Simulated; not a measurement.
# V2O2Cl2, a composed functional: a self-consistent calculation at fixed positions

Program: an electronic-structure code (development build), plane waves with its own PAW datasets. The cell is a crystal's, with a point defect. It was generated, and needn't be a real material.

## Input

Lengths are in Å, energies in eV and positions fractional. Keys for the starting density, mixing and convergence are left out.

```yaml
crystal:
  lattice:
    - [3.856556, 0.108186, 0.007942]
    - [0.094448, 3.230002, -0.057748]
    - [0.016619, -0.138419, 7.849041]
  atoms:
    - { symbol: V, position: [0.017324, 0.42635, 0.118473] }
    - { symbol: V, position: [0.54077, 0.0292, 0.892937] }
    - { symbol: O, position: [0.965709, 0.013106, 0.360197] }
    - { symbol: Cl, position: [0.471623, 0.478035, 0.68218] }
    - { symbol: Cl, position: [0.024027, 0.949109, 0.945634] }
    - { symbol: O, position: [0.487105, 0.543366, 0.046374] }
kpoints:
  mp_grid: { grid: [5, 6, 3], shift: [0.0, 0.0, 0.5] }
magnetization:
  spin_polarized: false
scf:
  occupations: { method: fermi_dirac, width: 0.0383 }
  lower_state_search: "off"
hamiltonian:
  pseudopotentials: { kind: paw }
  xc: { exchange: { b88: 0.44, slater: 0.56 }, correlation: vwn5 }
total_charge: 2
basis:
  ecutwfc: 420
```

## Result

- Free energy: -9070.4240 eV per cell, -1511.7373 eV per atom (its zero depends on the PAW datasets)
- Energy extrapolated to zero smearing: -9070.4065 eV per cell
- Valence electrons: 50
- k-points at the start of the run: 46
- Spin: not polarised

Electrons near each atom are the smooth valence density's integral over a sphere (radii in Å: V 1.40, O 0.95, Cl 1.28). The spheres may overlap, only waves up to 11 Å⁻¹ are summed, and the values aren't ionic charges.

| Atom | Electrons |
|---|---|
| V 1 | 12.43 |
| V 2 | 13.28 |
| O 3 | 5.03 |
| Cl 4 | 5.96 |
| Cl 5 | 7.07 |
| O 6 | 5.66 |

Long-wave Fourier components of the smooth valence density, as its integral over the cell times exp(-iG·r), in electrons:

| h k l | d, Å | Re | Im |
|---|---|---|---|
| 0 0 1 | 7.845 | 22.9 | 1.07 |
| 0 0 2 | 3.923 | 6.89 | 1.52 |
| 1 0 0 | 3.852 | -0.01 | 0.58 |
| 1 0 1 | 3.465 | -2.86 | -16.0 |
| 1 0 -1 | 3.450 | -1.69 | 15.5 |
| 0 1 0 | 3.225 | 0.80 | -3.91 |
| 0 1 -1 | 3.021 | 0.05 | -7.29 |
| 0 1 1 | 2.946 | -2.71 | 4.51 |
| 1 0 2 | 2.756 | -4.63 | -5.09 |
| 1 0 -2 | 2.740 | 3.07 | 4.92 |
| 0 0 3 | 2.615 | 2.32 | -2.61 |
| 1 1 0 | 2.545 | -0.73 | 1.53 |
| 0 1 -2 | 2.536 | 2.67 | -21.2 |
| 0 1 2 | 2.448 | -1.00 | 22.7 |

This state isn't known to be the ground state.
